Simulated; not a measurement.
# S2Sn, r2SCAN: a self-consistent calculation at fixed positions

Program: an electronic-structure code (development build), plane waves with its own PAW datasets. The cell matches entry 7038073 of the Crystallography Open Database, at 0.983 times its volume per atom.

## Input

Lengths are in Å, energies in eV and positions fractional. Keys for the starting density, mixing and convergence are left out.

```yaml
crystal:
  lattice:
    - [3.61819233, 0.0, 0.0]
    - [-1.80909617, 3.13345001, 0.0]
    - [0.0, 0.0, 5.75221987]
  atoms:
    - { symbol: S, position: [0.6667, 0.3333, 0.2513] }
    - { symbol: S, position: [0.3333, 0.6667, 0.7487] }
    - { symbol: Sn, position: [0.0, 0.0, 0.0] }
kpoints:
  mp_grid: { grid: [6, 6, 3], shift: [0.0, 0.0, 0.0] }
magnetization:
  spin_polarized: false
scf:
  occupations: { method: fermi_dirac }
  lower_state_search: "off"
hamiltonian:
  pseudopotentials: { kind: paw }
  xc: r2scan
basis:
  ecutwfc: 500
```

## Result

- Free energy: -7851.6689 eV per cell, -2617.2230 eV per atom (its zero depends on the PAW datasets)
- Energy extrapolated to zero smearing: -7851.6688 eV per cell
- Valence electrons: 26
- k-points at the start of the run: 34
- Spin: not polarised

Electrons near each atom are the smooth valence density's integral over a sphere (radii in Å: S 1.32, Sn 1.40). The spheres may overlap, only waves up to 11 Å⁻¹ are summed, and the values aren't ionic charges.

| Atom | Electrons |
|---|---|
| S 1 | 5.38 |
| S 2 | 5.38 |
| Sn 3 | 12.30 |

Long-wave Fourier components of the smooth valence density, as its integral over the cell times exp(-iG·r), in electrons:

| h k l | d, Å | Re | Im |
|---|---|---|---|
| 0 0 1 | 5.752 | 11.5 | 0.00 |
| 0 1 0 | 3.133 | 5.53 | 0.00 |
| 1 0 0 | 3.133 | 5.53 | 0.00 |
| 1 -1 0 | 3.133 | 5.53 | 0.00 |
| 0 0 2 | 2.876 | 3.03 | 0.00 |
| 0 1 1 | 2.752 | 3.57 | 0.00 |
| 0 1 -1 | 2.752 | 11.4 | 0.00 |
| 1 0 1 | 2.752 | 11.4 | 0.00 |
| 1 0 -1 | 2.752 | 3.57 | 0.00 |
| 1 -1 1 | 2.752 | 3.57 | 0.00 |
| 1 -1 -1 | 2.752 | 11.4 | 0.00 |
| 0 1 2 | 2.119 | 6.58 | 0.00 |
| 0 1 -2 | 2.119 | 6.80 | 0.00 |
| 1 0 2 | 2.119 | 6.80 | 0.00 |

This state isn't known to be the ground state.
